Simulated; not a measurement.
# In2, PBE: a self-consistent calculation at fixed positions

Program: an electronic-structure code (development build), plane waves with its own PAW datasets. The system is an isolated atom, molecule or cluster in a periodic box.

## Input

Lengths are in Å, energies in eV and positions fractional. Keys for the starting density, mixing and convergence are left out.

```yaml
crystal:
  lattice:
    - [11.077894, 0.0, 0.0]
    - [0.0, 10.263354, 0.0]
    - [0.0, 0.0, 10.610017]
  atoms:
    - { symbol: In, position: [0.226092, 0.734893, 0.350278] }
    - { symbol: In, position: [0.370344, 0.061836, 0.477573] }
kpoints:
  mp_grid: { grid: [1, 1, 1], shift: [0.0, 0.0, 0.0] }
magnetization:
  spin_polarized: false
scf:
  occupations: { method: fermi_dirac }
  lower_state_search: "off"
hamiltonian:
  pseudopotentials: { kind: paw }
  xc: pbe
basis:
  ecutwfc: 420
```

## Result

- Free energy: -11192.0657 eV per cell, -5596.0329 eV per atom (its zero depends on the PAW datasets)
- Energy extrapolated to zero smearing: -11191.9349 eV per cell
- Valence electrons: 26
- k-points at the start of the run: 1
- Spin: not polarised

Electrons near each atom are the smooth valence density's integral over a sphere (radii in Å: In 1.40). The spheres may overlap, only waves up to 11 Å⁻¹ are summed, and the values aren't ionic charges.

| Atom | Electrons |
|---|---|
| In 1 | 11.23 |
| In 2 | 11.23 |

Long-wave Fourier components of the smooth valence density, as its integral over the cell times exp(-iG·r), in electrons:

| h k l | d, Å | Re | Im |
|---|---|---|---|
| 1 0 0 | 11.078 | -6.63 | -21.2 |
| 0 0 1 | 10.610 | -19.4 | -11.7 |
| 0 1 0 | 10.263 | 10.1 | 7.49 |
| 1 0 1 | 7.662 | -3.63 | 15.0 |
| 1 0 -1 | 7.662 | 17.5 | 15.6 |
| 1 1 0 | 7.529 | 0.69 | -1.97 |
| 1 -1 0 | 7.529 | -15.8 | -11.5 |
| 0 1 1 | 7.377 | -1.26 | -3.04 |
| 0 1 -1 | 7.377 | -18.7 | -1.84 |
| 1 1 1 | 6.140 | 5.09 | -4.24 |
| 1 1 -1 | 6.140 | 2.12 | 10.2 |
| 1 -1 1 | 6.140 | 8.58 | 20.2 |
| 1 -1 -1 | 6.140 | 12.4 | 1.10 |
| 2 0 0 | 5.539 | -10.9 | 7.56 |

This state isn't known to be the ground state.
